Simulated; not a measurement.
# F6FeNb, PBEsol with spin-orbit coupling: a self-consistent calculation at fixed positions

Program: an electronic-structure code (development build), plane waves with its own PAW datasets. The cell is strained, with displaced atoms. It was generated, and needn't be a real material.

## Input

Lengths are in Å, energies in eV and positions fractional. Keys for the starting density, mixing and convergence are left out.

```yaml
crystal:
  lattice:
    - [5.434895, -0.03086, -0.013066]
    - [-2.744173, 4.731361, 0.020709]
    - [-2.737663, 1.601574, 4.713221]
  atoms:
    - { symbol: F, position: [0.370486, 0.273203, 0.244466] }
    - { symbol: F, position: [0.762859, 0.798313, 0.308433] }
    - { symbol: F, position: [0.211208, 0.691577, 0.250834] }
    - { symbol: F, position: [0.670931, 0.752482, 0.737679] }
    - { symbol: F, position: [0.258704, 0.157351, 0.76371] }
    - { symbol: F, position: [0.833252, 0.331487, 0.778448] }
    - { symbol: Fe, position: [0.031486, 0.984127, 0.021023], spin: 4, spin_axis: [0.99998, -0.00568, -0.0024] }
    - { symbol: Nb, position: [0.479387, 0.499858, 0.479016], spin: 1, spin_axis: [0.99998, -0.00568, -0.0024] }
kpoints:
  mp_grid: { grid: [4, 4, 4], shift: [0.5, 0.5, 0.0] }
magnetization:
  noncollinear: true
  spin_orbit: true
scf:
  occupations: { method: fermi_dirac }
hamiltonian:
  pseudopotentials: { kind: paw_fr }
  xc: pbesol
basis:
  ecutwfc: 420
```

## Result

- Free energy: -13750.9845 eV per cell, -1718.8731 eV per atom (its zero depends on the PAW datasets)
- Energy extrapolated to zero smearing: -13750.9025 eV per cell
- Valence electrons: 71
- k-points at the start of the run: 64
- Spin: spinor wavefunctions
- Total spin moment of the cell: about (2.1, 0.2, -2.2) μB

Electrons near each atom are the smooth valence density's integral over a sphere (radii in Å: F 0.96, Fe 1.40, Nb 1.40). The spheres may overlap, only waves up to 11 Å⁻¹ are summed, and the values aren't ionic charges. The spin moments are the program's own, under a smooth weight round each atom that overlaps its neighbours', so an atom can show some of a neighbour's spin and they needn't add up to the total.

| Atom | Electrons | Spin moment (x, y, z), μB |
|---|---|---|
| F 1 | 6.74 | 0.05, 0.01, -0.05 |
| F 2 | 6.78 | 0.00, 0.00, 0.00 |
| F 3 | 6.84 | 0.11, 0.01, -0.12 |
| F 4 | 6.70 | 0.05, 0.01, -0.06 |
| F 5 | 6.73 | 0.12, 0.01, -0.12 |
| F 6 | 6.68 | 0.04, 0.00, -0.04 |
| Fe 7 | 15.59 | 2.29, 0.25, -2.41 |
| Nb 8 | 12.22 | -0.36, -0.04, 0.38 |

Long-wave Fourier components of the smooth valence density, as its integral over the cell times exp(-iG·r), in electrons:

| h k l | d, Å | Re | Im |
|---|---|---|---|
| 0 0 1 | 4.702 | 3.22 | -2.49 |
| 1 -1 -1 | 4.496 | 1.88 | -2.98 |
| 0 1 0 | 4.464 | 3.31 | 2.45 |
| 1 0 0 | 4.445 | 1.51 | -3.35 |
| 0 1 1 | 3.931 | 29.3 | -1.68 |
| 1 -1 0 | 3.917 | 29.4 | -4.63 |
| 1 0 -1 | 3.905 | 30.5 | -5.23 |
| 1 -1 -2 | 2.837 | 10.5 | -0.49 |
| 1 0 1 | 2.816 | 8.77 | -2.14 |
| 0 1 -1 | 2.816 | 7.93 | -3.57 |
| 1 -2 -1 | 2.735 | 4.01 | -4.15 |
| 2 -1 -1 | 2.717 | 1.21 | -2.43 |
| 1 1 0 | 2.708 | 6.42 | -0.79 |
| 0 1 2 | 2.427 | 5.17 | -2.45 |

This state isn't known to be the ground state.
